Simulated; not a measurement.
# CoO, PBEsol +U: a self-consistent calculation at fixed positions

Program: an electronic-structure code (development build), plane waves with its own PAW datasets. The cell is a known structure type with other elements put in, at an estimated volume. It was generated, and needn't be a real material.

## Input

Lengths are in Å, energies in eV and positions fractional. Keys for the starting density, mixing and convergence are left out.

```yaml
crystal:
  lattice:
    - [0.0, 2.17551657, 2.17551657]
    - [2.17551657, 0.0, 2.17551657]
    - [2.17551657, 2.17551657, 0.0]
  atoms:
    - { symbol: Co, position: [0.0, 0.0, 0.0], spin: 3.0 }
    - { symbol: O, position: [0.5, 0.5, 0.5] }
kpoints:
  mp_grid: { grid: [7, 7, 7], shift: [0.0, 0.0, 0.0] }
magnetization:
  spin_polarized: true
scf:
  occupations: { method: fermi_dirac, width: 0.0134 }
hamiltonian:
  pseudopotentials: { kind: paw }
  xc: pbesol
  hubbard:
    projectors: all-electron-ortho-atomic
    sites: [{ species: Co, l: d, u_eff: 3.22 }]
basis:
  ecutwfc: 420
```

## Result

- Free energy: -5651.3827 eV per cell, -2825.6913 eV per atom (its zero depends on the PAW datasets)
- Energy extrapolated to zero smearing: -5651.3827 eV per cell
- Valence electrons: 23
- k-points at the start of the run: 172 (the crystal's symmetry wasn't imposed)
- Spin: collinear
- Total spin moment of the cell: about 3.0 μB

Electrons near each atom are the smooth valence density's integral over a sphere (radii in Å: Co 1.39, O 0.95). The spheres may overlap, only waves up to 11 Å⁻¹ are summed, and the values aren't ionic charges. The spin moments are the program's own, from other spheres that don't overlap.

| Atom | Electrons | Spin moment, μB |
|---|---|---|
| Co 1 | 16.27 | 2.61 |
| O 2 | 5.71 | 0.23 |

Eigenvalues of the Hubbard occupation matrices (spin up; spin down):

- Co 1 3d: 1.00 1.00 1.00 1.00 1.00; 0.05 0.13 0.13 0.99 0.99

Long-wave Fourier components of the smooth valence density, as its integral over the cell times exp(-iG·r), in electrons:

| h k l | d, Å | Re | Im |
|---|---|---|---|
| 0 0 1 | 2.512 | 7.42 | 0.00 |
| 0 1 0 | 2.512 | 7.38 | 0.00 |
| 1 0 0 | 2.512 | 7.38 | 0.00 |
| 1 1 1 | 2.512 | 7.38 | 0.00 |
| 0 1 1 | 2.175 | 13.6 | 0.00 |
| 1 0 1 | 2.175 | 13.6 | 0.00 |
| 1 1 0 | 2.175 | 13.6 | 0.00 |
| 0 1 -1 | 1.538 | 9.32 | 0.00 |
| 1 0 -1 | 1.538 | 9.32 | 0.00 |
| 1 1 2 | 1.538 | 9.32 | 0.00 |
| 1 2 1 | 1.538 | 9.15 | 0.00 |
| 1 -1 0 | 1.538 | 9.15 | 0.00 |
| 2 1 1 | 1.538 | 9.15 | 0.00 |
| 0 1 2 | 1.312 | 4.70 | 0.00 |

This state isn't known to be the ground state.
